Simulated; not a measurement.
# ReRb2F6, PBEsol +U with spin-orbit coupling: a self-consistent calculation at fixed positions

Program: an electronic-structure code (development build), plane waves with its own PAW datasets. The cell is a known structure type with other elements put in, at an estimated volume. It was generated, and needn't be a real material.

## Input

Lengths are in Å, energies in eV and positions fractional. Keys for the starting density, mixing and convergence are left out.

```yaml
crystal:
  lattice:
    - [0.0, 4.31153525, 4.31153525]
    - [4.31153525, 0.0, 4.31153525]
    - [4.31153525, 4.31153525, 0.0]
  atoms:
    - { symbol: Re, position: [0.0, 0.0, 0.0] }
    - { symbol: Rb, position: [0.25, 0.25, 0.25] }
    - { symbol: Rb, position: [0.75, 0.75, 0.75] }
    - { symbol: F, position: [0.771998791, 0.228001209, 0.228001209] }
    - { symbol: F, position: [0.228001209, 0.771998791, 0.771998791] }
    - { symbol: F, position: [0.228001209, 0.771998791, 0.228001209] }
    - { symbol: F, position: [0.771998791, 0.228001209, 0.771998791] }
    - { symbol: F, position: [0.228001209, 0.228001209, 0.771998791] }
    - { symbol: F, position: [0.771998791, 0.771998791, 0.228001209] }
kpoints:
  mp_grid: { grid: [4, 4, 4], shift: [0.0, 0.0, 0.0] }
magnetization:
  noncollinear: true
  spin_orbit: true
scf:
  occupations: { method: fermi_dirac, width: 0.0442 }
hamiltonian:
  pseudopotentials: { kind: paw_fr }
  xc: pbesol
  hubbard:
    projectors: all-electron-ortho-atomic
    sites: [{ species: Re, l: d, u: 4.4, j: 0.54 }]
    double_counting: amf
basis:
  ecutwfc: 420
```

## Result

- Free energy: -22007.5648 eV per cell, -2445.2850 eV per atom (its zero depends on the PAW datasets)
- Energy extrapolated to zero smearing: -22007.5355 eV per cell
- Valence electrons: 75
- k-points at the start of the run: 36 (the crystal's symmetry wasn't imposed)
- Spin: spinor wavefunctions, with every site's spin moment under 0.01 μB

Electrons near each atom are the smooth valence density's integral over a sphere (radii in Å: Re 1.40, Rb 1.40, F 0.96). The spheres may overlap, only waves up to 11 Å⁻¹ are summed, and the values aren't ionic charges.

| Atom | Electrons |
|---|---|
| Re 1 | 14.14 |
| Rb 2 | 7.44 |
| Rb 3 | 7.44 |
| F 4 | 6.71 |
| F 5 | 6.71 |
| F 6 | 6.71 |
| F 7 | 6.71 |
| F 8 | 6.71 |
| F 9 | 6.71 |

Eigenvalues of the Hubbard occupation matrices (spin and orbital together):

- Re 1 5d: 0.20 0.20 0.29 0.29 0.29 0.29 0.66 0.66 0.99 0.99

Long-wave Fourier components of the smooth valence density, as the integral over the cell of the density times exp(-iG·r), in electrons:

| h k l | d, Å | Re | Im |
|---|---|---|---|
| 0 0 1 | 4.979 | 16.8 | 0.00 |
| 0 1 0 | 4.979 | 16.8 | 0.00 |
| 1 0 0 | 4.979 | 16.8 | 0.00 |
| 1 1 1 | 4.979 | 16.8 | 0.00 |
| 0 1 1 | 4.311 | 12.0 | 0.00 |
| 1 0 1 | 4.311 | 11.9 | 0.00 |
| 1 1 0 | 4.311 | 11.9 | 0.00 |
| 0 1 -1 | 3.049 | 6.50 | 0.00 |
| 1 0 -1 | 3.049 | 6.52 | 0.00 |
| 1 1 2 | 3.049 | 6.52 | 0.00 |
| 1 2 1 | 3.049 | 6.52 | 0.00 |
| 1 -1 0 | 3.049 | 6.52 | 0.00 |
| 2 1 1 | 3.049 | 6.50 | 0.00 |
| 0 1 2 | 2.600 | 5.62 | 0.00 |

A later search on this cell and these settings reached a state 111 meV per atom lower, so the state above isn't the ground state.
